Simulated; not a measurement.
# O4Tl2InAl, r2SCAN: a self-consistent calculation at fixed positions

Program: an electronic-structure code (development build), plane waves with its own PAW datasets. The cell is a crystal's, with a point defect. It was generated, and needn't be a real material.

## Input

Lengths are in Å, energies in eV and positions fractional. Keys for the starting density, mixing and convergence are left out.

```yaml
crystal:
  lattice:
    - [3.080297, 4.876115, 0.063603]
    - [-2.955098, 4.803831, 0.003346]
    - [-2.945054, 1.610392, 4.628779]
  atoms:
    - { symbol: O, position: [0.487297, 0.493401, 0.006259] }
    - { symbol: O, position: [0.024146, 0.511679, 0.984116] }
    - { symbol: O, position: [0.539777, 0.998188, 0.985267] }
    - { symbol: O, position: [0.50141, 0.004313, 0.504161] }
    - { symbol: Tl, position: [0.105687, 0.748677, 0.387056] }
    - { symbol: Tl, position: [0.869189, 0.269966, 0.607423] }
    - { symbol: In, position: [0.356961, 0.232561, 0.129317] }
    - { symbol: Al, position: [0.636115, 0.735042, 0.877436] }
kpoints:
  mp_grid: { grid: [4, 5, 4], shift: [0.5, 0.5, 0.5] }
magnetization:
  spin_polarized: false
scf:
  occupations: { method: fermi_dirac }
  lower_state_search: "off"
hamiltonian:
  pseudopotentials: { kind: paw }
  xc: r2scan
basis:
  ecutwfc: 500
```

## Result

- Free energy: -31341.4607 eV per cell, -3917.6826 eV per atom (its zero depends on the PAW datasets)
- Energy extrapolated to zero smearing: -31341.4607 eV per cell
- Valence electrons: 66
- k-points at the start of the run: 40
- Spin: not polarised

Electrons near each atom are the smooth valence density's integral over a sphere (radii in Å: O 0.95, Tl 1.40, In 1.40, Al 1.40). The spheres may overlap, only waves up to 11 Å⁻¹ are summed, and the values aren't ionic charges.

| Atom | Electrons |
|---|---|
| O 1 | 5.88 |
| O 2 | 5.95 |
| O 3 | 5.83 |
| O 4 | 5.92 |
| Tl 5 | 11.10 |
| Tl 6 | 11.10 |
| In 7 | 13.97 |
| Al 8 | 4.06 |

Long-wave Fourier components of the smooth valence density, as its integral over the cell times exp(-iG·r), in electrons:

| h k l | d, Å | Re | Im |
|---|---|---|---|
| 1 0 0 | 4.894 | -3.94 | -5.52 |
| 0 1 1 | 4.744 | -5.33 | -6.52 |
| 0 0 1 | 4.647 | 4.03 | -5.48 |
| 1 1 0 | 4.552 | -8.07 | 7.88 |
| 0 1 0 | 4.117 | -0.22 | -7.98 |
| 1 0 -1 | 4.107 | -0.91 | -8.33 |
| 1 1 1 | 4.000 | -1.36 | 9.51 |
| 1 -1 -1 | 3.017 | 22.1 | 4.84 |
| 1 0 1 | 2.925 | -21.0 | -1.77 |
| 2 1 0 | 2.874 | 20.0 | 2.14 |
| 0 1 2 | 2.857 | -20.6 | -0.01 |
| 1 2 1 | 2.816 | 19.9 | 0.73 |
| 1 1 -1 | 2.810 | -19.3 | 1.69 |
| 1 -1 0 | 2.555 | -11.6 | -4.18 |

This state isn't known to be the ground state.
